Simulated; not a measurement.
# GeGd2O2H4, PBE +U: a self-consistent calculation at fixed positions

Program: an electronic-structure code (development build), plane waves with its own PAW datasets. The cell is a known structure type with other elements put in, at an estimated volume. It was generated, and needn't be a real material.

## Input

Lengths are in Å, energies in eV and positions fractional. Keys for the starting density, mixing and convergence are left out.

```yaml
crystal:
  lattice:
    - [3.78910097, 4.37354213, 0.0]
    - [3.78910097, -4.37354213, 0.0]
    - [0.5556609, 0.0, -3.68283295]
  atoms:
    - { symbol: Ge, position: [0.0, 0.0, 0.0] }
    - { symbol: Gd, position: [0.23723, 0.23723, 0.4412], spin: 7.0 }
    - { symbol: Gd, position: [0.76277, 0.76277, 0.5588], spin: 7.0 }
    - { symbol: O, position: [0.2342, 0.7658, 0.0] }
    - { symbol: O, position: [0.7658, 0.2342, 0.0] }
    - { symbol: H, position: [0.40955, 0.80195, 0.977] }
    - { symbol: H, position: [0.19805, 0.59045, 0.023] }
    - { symbol: H, position: [0.59045, 0.19805, 0.023] }
    - { symbol: H, position: [0.80195, 0.40955, 0.977] }
kpoints:
  mp_grid: { grid: [3, 3, 5], shift: [0.0, 0.0, 0.5] }
magnetization:
  spin_polarized: true
scf:
  occupations: { method: gaussian, width: 0.013 }
hamiltonian:
  pseudopotentials: { kind: paw }
  xc: pbe
  hubbard:
    projectors: all-electron-ortho-atomic
    sites: [{ species: Gd, l: f, u_eff: 4.52 }]
basis:
  ecutwfc: 420
```

## Result

- Free energy: -24152.4201 eV per cell, -2683.6022 eV per atom (its zero depends on the PAW datasets)
- Energy extrapolated to zero smearing: -24152.4200 eV per cell
- Valence electrons: 66
- k-points at the start of the run: 16
- Spin: collinear
- Total spin moment of the cell: about 15.3 μB

Electrons near each atom are the smooth valence density's integral over a sphere (radii in Å: Ge 1.40, Gd 1.40, O 0.95, H 0.66). The spheres may overlap, only waves up to 11 Å⁻¹ are summed, and the values aren't ionic charges. The spin moments are the program's own, from other spheres that don't overlap.

| Atom | Electrons | Spin moment, μB |
|---|---|---|
| Ge 1 | 13.78 | -0.03 |
| Gd 2 | 15.94 | 7.05 |
| Gd 3 | 15.94 | 7.05 |
| O 4 | 5.96 | 0.01 |
| O 5 | 5.96 | 0.01 |
| H 6 | 0.99 | 0.00 |
| H 7 | 0.99 | 0.00 |
| H 8 | 0.99 | 0.00 |
| H 9 | 0.99 | 0.00 |

Long-wave Fourier components of the smooth valence density, as its integral over the cell times exp(-iG·r), in electrons:

| h k l | d, Å | Re | Im |
|---|---|---|---|
| 0 1 0 | 5.691 | 15.2 | 0.00 |
| 1 0 0 | 5.691 | 15.2 | 0.00 |
| 1 -1 0 | 4.373 | 26.2 | 0.00 |
| 1 1 0 | 3.747 | -2.84 | 0.00 |
| 0 0 1 | 3.683 | 0.68 | 0.00 |
| 0 1 1 | 3.265 | 0.72 | 0.00 |
| 1 0 1 | 3.265 | 0.72 | 0.00 |
| 0 1 -1 | 2.943 | 15.7 | 0.00 |
| 1 0 -1 | 2.943 | 15.7 | 0.00 |
| 1 1 1 | 2.847 | 35.6 | 0.00 |
| 0 2 0 | 2.845 | -19.0 | 0.00 |
| 2 0 0 | 2.845 | -19.0 | 0.00 |
| 1 -1 1 | 2.817 | -18.8 | 0.00 |
| 1 -1 -1 | 2.817 | -18.8 | 0.00 |

This state isn't known to be the ground state.
